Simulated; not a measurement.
# SnLiMgPd, a composed functional: a self-consistent calculation at fixed positions

Program: an electronic-structure code (development build), plane waves with its own PAW datasets. The cell is strained, with displaced atoms. It was generated, and needn't be a real material.

## Input

Lengths are in Å, energies in eV and positions fractional. Keys for the starting density, mixing and convergence are left out.

```yaml
crystal:
  lattice:
    - [-0.049498, 3.09939, 3.085807]
    - [3.110359, -0.026939, 3.063247]
    - [3.151057, 3.117528, -0.067637]
  atoms:
    - { symbol: Sn, position: [0.041175, 0.96691, 0.005604] }
    - { symbol: Li, position: [0.750189, 0.730123, 0.750494] }
    - { symbol: Mg, position: [0.516125, 0.481669, 0.4911] }
    - { symbol: Pd, position: [0.22509, 0.25349, 0.246377] }
kpoints:
  mp_grid: { grid: [3, 3, 3], shift: [0, 0, 0] }
magnetization:
  spin_polarized: false
scf:
  occupations: { method: fermi_dirac }
hamiltonian:
  pseudopotentials: { kind: paw }
  xc: { exchange: pbe, correlation: pbe, exx: { coeff: 0.379 } }
basis:
  ecutwfc: 420
```

## Result

The hybrid ran on the mesh above. Its free energy and density were then corrected to a 5×5×5 mesh, by adding the change that a PBE run showed between the two meshes.

- Free energy: -15136.8869 eV per cell, -3784.2217 eV per atom (its zero depends on the PAW datasets)
- Valence electrons: 45
- k-points at the start of the run: 14
- Spin: not polarised

Electrons near each atom are the smooth valence density's integral over a sphere (radii in Å: Sn 1.40, Li 1.40, Mg 1.40, Pd 1.40). The spheres may overlap, only waves up to 11 Å⁻¹ are summed, and the values aren't ionic charges.

| Atom | Electrons |
|---|---|
| Sn 1 | 12.50 |
| Li 2 | 3.04 |
| Mg 3 | 9.16 |
| Pd 4 | 17.64 |

Long-wave Fourier components of the smooth valence density, as the integral over the cell of the density times exp(-iG·r), in electrons:

| h k l | d, Å | Re | Im |
|---|---|---|---|
| 0 0 1 | 3.661 | 2.12 | -12.1 |
| 1 0 0 | 3.632 | 3.63 | -12.8 |
| 0 1 0 | 3.598 | 1.01 | -10.2 |
| 1 1 1 | 3.557 | -0.15 | 9.65 |
| 0 1 1 | 3.155 | 1.45 | 2.46 |
| 1 0 1 | 3.122 | 1.50 | -4.92 |
| 1 1 0 | 3.107 | 1.79 | -2.19 |
| 1 0 -1 | 2.246 | 22.1 | -1.15 |
| 1 -1 0 | 2.222 | 21.2 | -2.67 |
| 0 1 -1 | 2.218 | 21.9 | 1.60 |
| 1 1 2 | 2.215 | 21.8 | 1.76 |
| 2 1 1 | 2.186 | 21.0 | 0.59 |
| 1 2 1 | 2.182 | 21.4 | 3.32 |
| 0 1 2 | 1.914 | -0.57 | 4.81 |

This state isn't known to be the ground state.
